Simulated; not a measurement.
# F6NaBiV2, r2SCAN: a self-consistent calculation at fixed positions

Program: an electronic-structure code (development build), plane waves with its own PAW datasets. The cell is a known structure type with other elements put in, at an estimated volume. It was generated, and needn't be a real material.

## Input

Lengths are in Å, energies in eV and positions fractional. Keys for the starting density, mixing and convergence are left out.

```yaml
crystal:
  lattice:
    - [0.0, 3.991268, 3.991268]
    - [3.991268, 0.0, 3.991268]
    - [3.991268, 3.991268, 0.0]
  atoms:
    - { symbol: F, position: [0.76, 0.24, 0.24] }
    - { symbol: F, position: [0.24, 0.76, 0.24] }
    - { symbol: F, position: [0.24, 0.76, 0.76] }
    - { symbol: F, position: [0.76, 0.24, 0.76] }
    - { symbol: F, position: [0.24, 0.24, 0.76] }
    - { symbol: F, position: [0.76, 0.76, 0.24] }
    - { symbol: Na, position: [0.5, 0.5, 0.5] }
    - { symbol: Bi, position: [0.0, 0.0, 0.0] }
    - { symbol: V, position: [0.25, 0.25, 0.25] }
    - { symbol: V, position: [0.75, 0.75, 0.75] }
kpoints:
  mp_grid: { grid: [4, 4, 4], shift: [0.0, 0.0, 0.0] }
magnetization:
  spin_polarized: false
scf:
  occupations: { method: fermi_dirac }
  lower_state_search: "off"
hamiltonian:
  pseudopotentials: { kind: paw }
  xc: r2scan
basis:
  ecutwfc: 500
```

## Result

- Free energy: -24579.6265 eV per cell, -2457.9627 eV per atom (its zero depends on the PAW datasets)
- Energy extrapolated to zero smearing: -24579.4966 eV per cell
- Valence electrons: 92
- k-points at the start of the run: 8
- Spin: not polarised

Electrons near each atom are the smooth valence density's integral over a sphere (radii in Å: F 0.96, Na 1.40, Bi 1.40, V 1.40). The spheres may overlap, only waves up to 11 Å⁻¹ are summed, and the values aren't ionic charges.

| Atom | Electrons |
|---|---|
| F 1 | 6.85 |
| F 2 | 6.85 |
| F 3 | 6.85 |
| F 4 | 6.85 |
| F 5 | 6.85 |
| F 6 | 6.85 |
| Na 7 | 9.08 |
| Bi 8 | 14.27 |
| V 9 | 11.61 |
| V 10 | 11.61 |

Long-wave Fourier components of the smooth valence density, as its integral over the cell times exp(-iG·r), in electrons:

| h k l | d, Å | Re | Im |
|---|---|---|---|
| 0 0 1 | 4.609 | 5.56 | 0.00 |
| 0 1 0 | 4.609 | 5.56 | 0.00 |
| 1 0 0 | 4.609 | 5.56 | 0.00 |
| 1 1 1 | 4.609 | 5.56 | 0.00 |
| 0 1 1 | 3.991 | 10.0 | 0.00 |
| 1 0 1 | 3.991 | 10.0 | 0.00 |
| 1 1 0 | 3.991 | 10.0 | 0.00 |
| 0 1 -1 | 2.822 | 19.5 | 0.00 |
| 1 0 -1 | 2.822 | 19.5 | 0.00 |
| 1 1 2 | 2.822 | 19.5 | 0.00 |
| 1 2 1 | 2.822 | 19.5 | 0.00 |
| 1 -1 0 | 2.822 | 19.5 | 0.00 |
| 2 1 1 | 2.822 | 19.5 | 0.00 |
| 0 1 2 | 2.407 | -0.52 | 0.00 |

This state isn't known to be the ground state.
